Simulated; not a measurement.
# FeSnAg2S4, revPBE with spin-orbit coupling: a self-consistent calculation at fixed positions

Program: an electronic-structure code (development build), plane waves with its own PAW datasets. The cell is strained, with displaced atoms. It was generated, and needn't be a real material.

## Input

Lengths are in Å, energies in eV and positions fractional. Keys for the starting density, mixing and convergence are left out.

```yaml
crystal:
  lattice:
    - [-0.003174, 5.765997, -0.002047]
    - [5.762321, -0.003174, -0.002897]
    - [2.882339, 2.883366, -5.500421]
  atoms:
    - { symbol: Fe, position: [0.016846, 0.008942, 0.005694], spin: 4, spin_axis: [0.42099, 0.42114, -0.80338] }
    - { symbol: Sn, position: [0.523549, 0.512589, 0.977592] }
    - { symbol: Ag, position: [0.287141, 0.773371, 0.48721] }
    - { symbol: Ag, position: [0.770498, 0.257602, 0.490963] }
    - { symbol: S, position: [0.372691, 0.375596, 0.747869] }
    - { symbol: S, position: [0.60456, 0.081853, 0.285323] }
    - { symbol: S, position: [0.867201, 0.885684, 0.742758] }
    - { symbol: S, position: [0.132108, 0.618723, 0.241229] }
kpoints:
  mp_grid: { grid: [4, 4, 4], shift: [0.0, 0.0, 0.0] }
magnetization:
  noncollinear: true
  spin_orbit: true
scf:
  occupations: { method: fermi_dirac }
hamiltonian:
  pseudopotentials: { kind: paw_fr }
  xc: revpbe
basis:
  ecutwfc: 420
```

## Result

- Free energy: -29332.4179 eV per cell, -3666.5522 eV per atom (its zero depends on the PAW datasets)
- Energy extrapolated to zero smearing: -29332.3837 eV per cell
- Valence electrons: 92
- k-points at the start of the run: 64
- Spin: spinor wavefunctions
- Total spin moment of the cell: about (3.8, 1.1, 0.1) μB

Electrons near each atom are the smooth valence density's integral over a sphere (radii in Å: Fe 1.40, Sn 1.40, Ag 1.40, S 1.32). The spheres may overlap, only waves up to 11 Å⁻¹ are summed, and the values aren't ionic charges. The spin moments are the program's own, under a smooth weight round each atom that overlaps its neighbours', so an atom can show some of a neighbour's spin and they needn't add up to the total.

| Atom | Electrons | Spin moment (x, y, z), μB |
|---|---|---|
| Fe 1 | 15.09 | 3.06, 0.84, 0.09 |
| Sn 2 | 12.27 | 0.01, 0.00, 0.00 |
| Ag 3 | 18.43 | 0.05, 0.01, 0.00 |
| Ag 4 | 18.24 | 0.05, 0.01, 0.00 |
| S 5 | 5.44 | 0.08, 0.02, 0.00 |
| S 6 | 5.66 | 0.07, 0.02, 0.00 |
| S 7 | 5.45 | 0.05, 0.01, 0.00 |
| S 8 | 5.42 | 0.08, 0.02, 0.00 |

Long-wave Fourier components of the smooth valence density, as its integral over the cell times exp(-iG·r), in electrons:

| h k l | d, Å | Re | Im |
|---|---|---|---|
| 0 0 1 | 5.498 | -8.68 | -1.11 |
| 1 0 1 | 5.108 | 4.08 | -2.63 |
| 0 1 1 | 5.106 | 1.46 | -1.66 |
| 1 0 0 | 5.105 | 0.51 | 0.02 |
| 0 1 0 | 5.102 | 5.24 | 0.56 |
| 1 -1 0 | 4.078 | -7.04 | 2.58 |
| 1 1 1 | 4.074 | -6.72 | 3.50 |
| 1 -1 -1 | 3.276 | 46.8 | -18.1 |
| 1 -1 1 | 3.275 | 47.8 | 11.1 |
| 1 1 2 | 3.275 | 47.1 | -18.2 |
| 1 1 0 | 3.271 | 44.5 | 0.71 |
| 1 0 2 | 3.094 | 1.79 | -3.91 |
| 0 1 2 | 3.094 | 4.62 | -2.53 |
| 1 0 -1 | 3.092 | 6.14 | 0.37 |

This state isn't known to be the ground state.
